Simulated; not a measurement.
# Ge4Ca2Be4, PBEsol: a self-consistent calculation at fixed positions

Program: an electronic-structure code (development build), plane waves with its own PAW datasets. The cell is strained, with displaced atoms. It was generated, and needn't be a real material.

## Input

Lengths are in Å, energies in eV and positions fractional. Keys for the starting density, mixing and convergence are left out.

```yaml
crystal:
  lattice:
    - [3.925286, 0.080151, 0.011763]
    - [0.080151, 4.078424, -0.048418]
    - [0.029028, -0.11948, 9.923618]
  atoms:
    - { symbol: Ge, position: [0.189124, 0.265734, 0.343287] }
    - { symbol: Ge, position: [0.768815, 0.704811, 0.609342] }
    - { symbol: Ca, position: [0.21866, 0.287148, 0.74167] }
    - { symbol: Ca, position: [0.694346, 0.735733, 0.271076] }
    - { symbol: Be, position: [0.203555, 0.201195, 0.112905] }
    - { symbol: Be, position: [0.707797, 0.764352, 0.874043] }
    - { symbol: Ge, position: [0.775619, 0.262468, 0.990683] }
    - { symbol: Ge, position: [0.309683, 0.760675, 0.98853] }
    - { symbol: Be, position: [0.72822, 0.239879, 0.50613] }
    - { symbol: Be, position: [0.213015, 0.750651, 0.504773] }
kpoints:
  mp_grid: { grid: [5, 5, 2], shift: [0.0, 0.5, 0.5] }
magnetization:
  spin_polarized: false
scf:
  occupations: { method: fermi_dirac }
  lower_state_search: "off"
hamiltonian:
  pseudopotentials: { kind: paw }
  xc: pbesol
basis:
  ecutwfc: 420
```

## Result

- Free energy: -20963.8599 eV per cell, -2096.3860 eV per atom (its zero depends on the PAW datasets)
- Energy extrapolated to zero smearing: -20963.8355 eV per cell
- Valence electrons: 84
- k-points at the start of the run: 25
- Spin: not polarised

Electrons near each atom are the smooth valence density's integral over a sphere (radii in Å: Ge 1.40, Ca 1.40, Be 1.31). The spheres may overlap, only waves up to 11 Å⁻¹ are summed, and the values aren't ionic charges.

| Atom | Electrons |
|---|---|
| Ge 1 | 13.12 |
| Ge 2 | 13.33 |
| Ca 3 | 8.56 |
| Ca 4 | 8.56 |
| Be 5 | 2.20 |
| Be 6 | 2.30 |
| Ge 7 | 13.18 |
| Ge 8 | 13.27 |
| Be 9 | 1.91 |
| Be 10 | 2.01 |

Long-wave Fourier components of the smooth valence density, as its integral over the cell times exp(-iG·r), in electrons:

| h k l | d, Å | Re | Im |
|---|---|---|---|
| 0 0 1 | 9.921 | 6.28 | -0.64 |
| 0 0 2 | 4.961 | 8.94 | 3.52 |
| 0 1 0 | 4.075 | -6.18 | -0.12 |
| 1 0 0 | 3.923 | 2.31 | 1.11 |
| 0 1 -1 | 3.802 | 7.40 | -0.53 |
| 0 1 1 | 3.738 | -0.86 | -4.80 |
| 1 0 1 | 3.656 | -9.04 | -2.26 |
| 1 0 -1 | 3.640 | -1.46 | -3.10 |
| 0 0 3 | 3.307 | 35.9 | 10.8 |
| 0 1 -2 | 3.187 | -13.2 | 3.98 |
| 0 1 2 | 3.112 | 16.5 | 7.32 |
| 1 0 2 | 3.087 | 12.7 | 7.24 |
| 1 0 -2 | 3.067 | -17.3 | 5.49 |
| 1 1 0 | 2.885 | -10.9 | -12.9 |

This state isn't known to be the ground state.
